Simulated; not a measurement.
# Lu2H4, r2SCAN: a self-consistent calculation at fixed positions

Program: an electronic-structure code (development build), plane waves with its own PAW datasets. The cell is strained, with displaced atoms. It was generated, and needn't be a real material.

## Input

Lengths are in Å, energies in eV and positions fractional. Keys for the starting density, mixing and convergence are left out.

```yaml
crystal:
  lattice:
    - [-2.647602, 0.050309, 2.508566]
    - [2.55878, 0.012581, 2.419744]
    - [-0.037728, 5.016497, 0.06289]
  atoms:
    - { symbol: Lu, position: [0.963084, 0.047696, 0.041503] }
    - { symbol: Lu, position: [0.515838, 0.523077, 0.49543] }
    - { symbol: H, position: [0.900049, 0.540073, 0.283202] }
    - { symbol: H, position: [0.559758, 0.009773, 0.772667] }
    - { symbol: H, position: [0.076477, 0.542478, 0.734601] }
    - { symbol: H, position: [0.498129, 0.040177, 0.222265] }
kpoints:
  mp_grid: { grid: [5, 5, 4], shift: [0.5, 0.0, 0.5] }
magnetization:
  spin_polarized: false
scf:
  occupations: { method: fermi_dirac, width: 0.0271 }
  lower_state_search: "off"
hamiltonian:
  pseudopotentials: { kind: paw }
  xc: r2scan
basis:
  ecutwfc: 500
```

## Result

- Free energy: -29554.3542 eV per cell, -4925.7257 eV per atom (its zero depends on the PAW datasets)
- Energy extrapolated to zero smearing: -29554.3522 eV per cell
- Valence electrons: 54
- k-points at the start of the run: 50
- Spin: not polarised

Electrons near each atom are the smooth valence density's integral over a sphere (radii in Å: Lu 1.40, H 0.66). The spheres may overlap, only waves up to 11 Å⁻¹ are summed, and the values aren't ionic charges.

| Atom | Electrons |
|---|---|
| Lu 1 | 22.98 |
| Lu 2 | 23.04 |
| H 3 | 0.78 |
| H 4 | 0.70 |
| H 5 | 0.70 |
| H 6 | 0.75 |

Long-wave Fourier components of the smooth valence density, as its integral over the cell times exp(-iG·r), in electrons:

| h k l | d, Å | Re | Im |
|---|---|---|---|
| 0 0 1 | 5.015 | -0.71 | -6.09 |
| 1 0 0 | 3.641 | -0.61 | 6.73 |
| 0 1 0 | 3.516 | -0.62 | -2.67 |
| 1 0 1 | 2.987 | 34.3 | -1.61 |
| 1 0 -1 | 2.907 | 30.5 | 5.67 |
| 0 1 1 | 2.890 | 31.2 | -10.9 |
| 0 1 -1 | 2.868 | 33.7 | -3.65 |
| 1 -1 0 | 2.602 | 26.9 | 8.37 |
| 0 0 2 | 2.507 | 26.1 | -6.67 |
| 1 1 0 | 2.462 | 27.5 | -4.05 |
| 1 -1 1 | 2.323 | -1.51 | 2.65 |
| 1 -1 -1 | 2.296 | -3.31 | 10.2 |
| 1 1 1 | 2.232 | -1.19 | -1.31 |
| 1 1 -1 | 2.189 | 0.96 | 6.21 |

This state isn't known to be the ground state.
